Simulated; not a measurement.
# MgGa7P8, r2SCAN: a self-consistent calculation at fixed positions

Program: an electronic-structure code (development build), plane waves with its own PAW datasets. The cell is a crystal's, with a point defect. It was generated, and needn't be a real material.

## Input

Lengths are in Å, energies in eV and positions fractional. Keys for the starting density, mixing and convergence are left out.

```yaml
crystal:
  lattice:
    - [0.0, 5.49033124, 5.49033124]
    - [5.49033124, 0.0, 5.49033124]
    - [5.49033124, 5.49033124, 0.0]
  atoms:
    - { symbol: Mg, position: [0.0, 0.0, 0.0] }
    - { symbol: Ga, position: [0.0, 0.0, 0.5] }
    - { symbol: Ga, position: [0.0, 0.5, 0.0] }
    - { symbol: Ga, position: [0.0, 0.5, 0.5] }
    - { symbol: Ga, position: [0.5, 0.0, 0.0] }
    - { symbol: Ga, position: [0.5, 0.0, 0.5] }
    - { symbol: Ga, position: [0.5, 0.5, 0.0] }
    - { symbol: Ga, position: [0.5, 0.5, 0.5] }
    - { symbol: P, position: [0.125, 0.125, 0.125], spin: 0.25 }
    - { symbol: P, position: [0.125, 0.125, 0.625], spin: 0.25 }
    - { symbol: P, position: [0.125, 0.625, 0.125], spin: 0.25 }
    - { symbol: P, position: [0.125, 0.625, 0.625] }
    - { symbol: P, position: [0.625, 0.125, 0.125], spin: 0.25 }
    - { symbol: P, position: [0.625, 0.125, 0.625] }
    - { symbol: P, position: [0.625, 0.625, 0.125] }
    - { symbol: P, position: [0.625, 0.625, 0.625] }
kpoints:
  mp_grid: { grid: [3, 3, 3], shift: [0.0, 0.0, 0.0] }
magnetization:
  spin_polarized: true
scf:
  occupations: { method: fermi_dirac }
hamiltonian:
  pseudopotentials: { kind: paw }
  xc: r2scan
basis:
  ecutwfc: 500
```

## Result

- Free energy: -34538.8325 eV per cell, -2158.6770 eV per atom (its zero depends on the PAW datasets)
- Energy extrapolated to zero smearing: -34538.7614 eV per cell
- Valence electrons: 141
- k-points at the start of the run: 4
- Spin: collinear, with every site's spin moment under 0.01 μB

Electrons near each atom are the smooth valence density's integral over a sphere (radii in Å: Mg 1.40, Ga 1.40, P 1.39). The spheres may overlap, only waves up to 11 Å⁻¹ are summed, and the values aren't ionic charges.

| Atom | Electrons |
|---|---|
| Mg 1 | 9.45 |
| Ga 2 | 12.26 |
| Ga 3 | 12.26 |
| Ga 4 | 12.26 |
| Ga 5 | 12.26 |
| Ga 6 | 12.26 |
| Ga 7 | 12.26 |
| Ga 8 | 12.25 |
| P 9 | 4.64 |
| P 10 | 4.64 |
| P 11 | 4.64 |
| P 12 | 4.63 |
| P 13 | 4.64 |
| P 14 | 4.63 |
| P 15 | 4.63 |
| P 16 | 4.63 |

Long-wave Fourier components of the smooth valence density, as its integral over the cell times exp(-iG·r), in electrons:

| h k l | d, Å | Re | Im |
|---|---|---|---|
| 0 0 1 | 6.340 | -2.66 | -0.07 |
| 0 1 0 | 6.340 | -2.66 | -0.07 |
| 1 0 0 | 6.340 | -2.66 | -0.07 |
| 1 1 1 | 6.340 | -2.66 | 0.07 |
| 0 1 1 | 5.490 | -2.65 | 0.00 |
| 1 0 1 | 5.490 | -2.65 | 0.00 |
| 1 1 0 | 5.490 | -2.65 | 0.00 |
| 0 1 -1 | 3.882 | -2.26 | 0.00 |
| 1 0 -1 | 3.882 | -2.26 | 0.00 |
| 1 1 2 | 3.882 | -2.26 | 0.00 |
| 1 2 1 | 3.882 | -2.26 | 0.00 |
| 1 -1 0 | 3.882 | -2.26 | 0.00 |
| 2 1 1 | 3.882 | -2.26 | 0.00 |
| 0 1 2 | 3.311 | -2.11 | 0.01 |

This state isn't known to be the ground state.
